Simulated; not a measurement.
# La2O6Mn2, r2SCAN +U: a self-consistent calculation at fixed positions

Program: an electronic-structure code (development build), plane waves with its own PAW datasets. The cell matches entry 1542145 of the Crystallography Open Database, at 0.998 times its volume per atom.

## Input

Lengths are in Å, energies in eV and positions fractional. Keys for the starting density, mixing and convergence are left out.

```yaml
crystal:
  lattice:
    - [3.87672277, 3.87672277, 0.0]
    - [3.87672277, -3.87672277, 0.0]
    - [0.0, 0.0, 3.87672277]
  atoms:
    - { symbol: La, position: [0.0, 0.0, 0.0] }
    - { symbol: La, position: [0.5, 0.5, 0.0] }
    - { symbol: O, position: [0.0, 0.5, 0.0] }
    - { symbol: O, position: [0.5, 0.0, 0.0] }
    - { symbol: O, position: [0.25, 0.75, 0.5] }
    - { symbol: O, position: [0.75, 0.25, 0.5] }
    - { symbol: O, position: [0.25, 0.25, 0.5] }
    - { symbol: O, position: [0.75, 0.75, 0.5] }
    - { symbol: Mn, position: [0.0, 0.5, 0.5] }
    - { symbol: Mn, position: [0.5, 0.0, 0.5] }
kpoints:
  mp_grid: { grid: [4, 4, 5], shift: [0.0, 0.0, 0.5] }
magnetization:
  spin_polarized: true
scf:
  occupations: { method: fermi_dirac }
hamiltonian:
  pseudopotentials: { kind: paw }
  xc: r2scan
  hubbard:
    projectors: all-electron-ortho-atomic
    sites: [{ species: Mn, l: d, u_eff: 3.8 }]
basis:
  ecutwfc: 500
```

## Result

- Free energy: -23759.4344 eV per cell, -2375.9434 eV per atom (its zero depends on the PAW datasets)
- Energy extrapolated to zero smearing: -23759.4164 eV per cell
- Valence electrons: 88
- k-points at the start of the run: 18
- Spin: collinear
- Total spin moment of the cell: about 8.0 μB

Electrons near each atom are the smooth valence density's integral over a sphere (radii in Å: La 1.40, O 0.95, Mn 1.40). The spheres may overlap, only waves up to 11 Å⁻¹ are summed, and the values aren't ionic charges. The spin moments are the program's own, from other spheres that don't overlap.

| Atom | Electrons | Spin moment, μB |
|---|---|---|
| La 1 | 8.07 | 0.01 |
| La 2 | 8.07 | 0.01 |
| O 3 | 5.78 | -0.03 |
| O 4 | 5.78 | -0.03 |
| O 5 | 5.78 | -0.03 |
| O 6 | 5.78 | -0.03 |
| O 7 | 5.78 | -0.03 |
| O 8 | 5.78 | -0.03 |
| Mn 9 | 15.55 | 3.51 |
| Mn 10 | 15.55 | 3.51 |

Long-wave Fourier components of the smooth valence density, as its integral over the cell times exp(-iG·r), in electrons:

| h k l | d, Å | Re | Im |
|---|---|---|---|
| 1 1 0 | 3.877 | -22.2 | 0.00 |
| 0 0 1 | 3.877 | -22.2 | 0.00 |
| 1 -1 0 | 3.877 | -22.2 | 0.00 |
| 2 0 0 | 2.741 | 17.6 | 0.00 |
| 0 2 0 | 2.741 | 17.6 | 0.00 |
| 1 1 1 | 2.741 | 17.6 | 0.00 |
| 1 1 -1 | 2.741 | 17.6 | 0.00 |
| 1 -1 1 | 2.741 | 17.6 | 0.00 |
| 1 -1 -1 | 2.741 | 17.6 | 0.00 |
| 2 0 1 | 2.238 | 8.67 | 0.00 |
| 2 0 -1 | 2.238 | 8.67 | 0.00 |
| 0 2 1 | 2.238 | 8.67 | 0.00 |
| 0 2 -1 | 2.238 | 8.67 | 0.00 |
| 2 2 0 | 1.938 | 34.5 | 0.00 |

This state isn't known to be the ground state.
